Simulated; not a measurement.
# CsISe3, PBE: a self-consistent calculation at fixed positions

Program: an electronic-structure code (development build), plane waves with its own PAW datasets. The cell is a known structure type with other elements put in, at an estimated volume. It was generated, and needn't be a real material.

## Input

Lengths are in Å, energies in eV and positions fractional. Keys for the starting density, mixing and convergence are left out.

```yaml
crystal:
  lattice:
    - [3.756393, 2.168757, 3.066114]
    - [-3.756393, 2.168757, 3.066114]
    - [0.0, -4.337513, 3.066114]
  atoms:
    - { symbol: Cs, position: [0.3119, 0.3119, 0.3119] }
    - { symbol: I, position: [0.8033, 0.8033, 0.8033] }
    - { symbol: Se, position: [0.8117, 0.3986, 0.8117] }
    - { symbol: Se, position: [0.8117, 0.8117, 0.3986] }
    - { symbol: Se, position: [0.3986, 0.8117, 0.8117] }
kpoints:
  mp_grid: { grid: [4, 4, 4], shift: [0.5, 0.5, 0.5] }
magnetization:
  spin_polarized: false
scf:
  occupations: { method: gaussian, width: 0.0596 }
  lower_state_search: "off"
hamiltonian:
  pseudopotentials: { kind: paw }
  xc: pbe
basis:
  ecutwfc: 420
```

## Result

- Free energy: -29586.0595 eV per cell, -5917.2119 eV per atom (its zero depends on the PAW datasets)
- Energy extrapolated to zero smearing: -29586.0595 eV per cell
- Valence electrons: 74
- k-points at the start of the run: 10
- Spin: not polarised

Electrons near each atom are the smooth valence density's integral over a sphere (radii in Å: Cs 1.40, I 1.40, Se 1.40). The spheres may overlap, only waves up to 11 Å⁻¹ are summed, and the values aren't ionic charges.

| Atom | Electrons |
|---|---|
| Cs 1 | 6.69 |
| I 2 | 15.91 |
| Se 3 | 15.44 |
| Se 4 | 15.44 |
| Se 5 | 15.44 |

Long-wave Fourier components of the smooth valence density, as its integral over the cell times exp(-iG·r), in electrons:

| h k l | d, Å | Re | Im |
|---|---|---|---|
| 0 1 0 | 5.312 | 1.51 | 24.9 |
| 1 0 0 | 5.312 | 1.51 | 24.9 |
| 0 0 1 | 5.312 | 1.51 | 24.9 |
| 0 1 -1 | 3.756 | 7.19 | 0.00 |
| 1 0 -1 | 3.756 | 7.19 | 0.00 |
| 1 -1 0 | 3.756 | 7.19 | 0.00 |
| 0 1 1 | 3.756 | -15.0 | -5.18 |
| 1 1 0 | 3.756 | -15.0 | -5.18 |
| 1 0 1 | 3.756 | -15.0 | -5.18 |
| 1 1 -1 | 3.067 | -13.9 | -17.3 |
| 1 -1 1 | 3.067 | -13.9 | -17.3 |
| 1 -1 -1 | 3.067 | -13.9 | 17.3 |
| 1 1 1 | 3.066 | 27.3 | -9.04 |
| 0 2 0 | 2.656 | -19.8 | 30.8 |

This state isn't known to be the ground state.
